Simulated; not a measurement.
# EuB2Os3, r2SCAN: a self-consistent calculation at fixed positions

Program: an electronic-structure code (development build), plane waves with its own PAW datasets. The cell is a known structure type with other elements put in, at an estimated volume. It was generated, and needn't be a real material.

## Input

Lengths are in Å, energies in eV and positions fractional. Keys for the starting density, mixing and convergence are left out.

```yaml
crystal:
  lattice:
    - [5.685535, 0.0, 0.0]
    - [-2.842768, 4.92382, 0.0]
    - [0.0, 0.0, 3.06358]
  atoms:
    - { symbol: Eu, position: [0.0, 0.0, 0.0] }
    - { symbol: B, position: [0.3333, 0.6667, 0.0] }
    - { symbol: B, position: [0.6666, 0.3333, 0.0] }
    - { symbol: Os, position: [0.5, 0.0, 0.5] }
    - { symbol: Os, position: [0.5, 0.5, 0.5] }
    - { symbol: Os, position: [0.0, 0.5, 0.5] }
kpoints:
  mp_grid: { grid: [4, 4, 6], shift: [0.0, 0.0, 0.5] }
magnetization:
  spin_polarized: false
scf:
  occupations: { method: fermi_dirac, width: 0.0185 }
hamiltonian:
  pseudopotentials: { kind: paw }
  xc: r2scan
basis:
  ecutwfc: 500
```

## Result

- Free energy: -43280.4056 eV per cell, -7213.4009 eV per atom (its zero depends on the PAW datasets)
- Energy extrapolated to zero smearing: -43280.4036 eV per cell
- Valence electrons: 71
- k-points at the start of the run: 48 (the crystal's symmetry wasn't imposed)
- Spin: not polarised

Electrons near each atom are the smooth valence density's integral over a sphere (radii in Å: Eu 1.40, B 1.15, Os 1.40). The spheres may overlap, only waves up to 11 Å⁻¹ are summed, and the values aren't ionic charges.

| Atom | Electrons |
|---|---|
| Eu 1 | 14.76 |
| B 2 | 3.14 |
| B 3 | 3.14 |
| Os 4 | 15.03 |
| Os 5 | 15.03 |
| Os 6 | 15.03 |

Long-wave Fourier components of the smooth valence density, as its integral over the cell times exp(-iG·r), in electrons:

| h k l | d, Å | Re | Im |
|---|---|---|---|
| 0 1 0 | 4.924 | -1.75 | 0.00 |
| 1 -1 0 | 4.924 | -1.75 | 0.00 |
| 1 0 0 | 4.924 | -1.75 | 0.00 |
| 0 0 1 | 3.064 | -15.2 | 0.00 |
| 1 -2 0 | 2.843 | 2.75 | 0.00 |
| 1 1 0 | 2.843 | 2.76 | 0.00 |
| 2 -1 0 | 2.843 | 2.76 | 0.00 |
| 0 1 1 | 2.601 | 14.9 | 0.00 |
| 0 1 -1 | 2.601 | 14.9 | 0.00 |
| 1 -1 1 | 2.601 | 14.9 | 0.00 |
| 1 -1 -1 | 2.601 | 14.9 | 0.00 |
| 1 0 1 | 2.601 | 14.9 | 0.00 |
| 1 0 -1 | 2.601 | 14.9 | 0.00 |
| 0 2 0 | 2.462 | 28.1 | 0.00 |

This state isn't known to be the ground state.
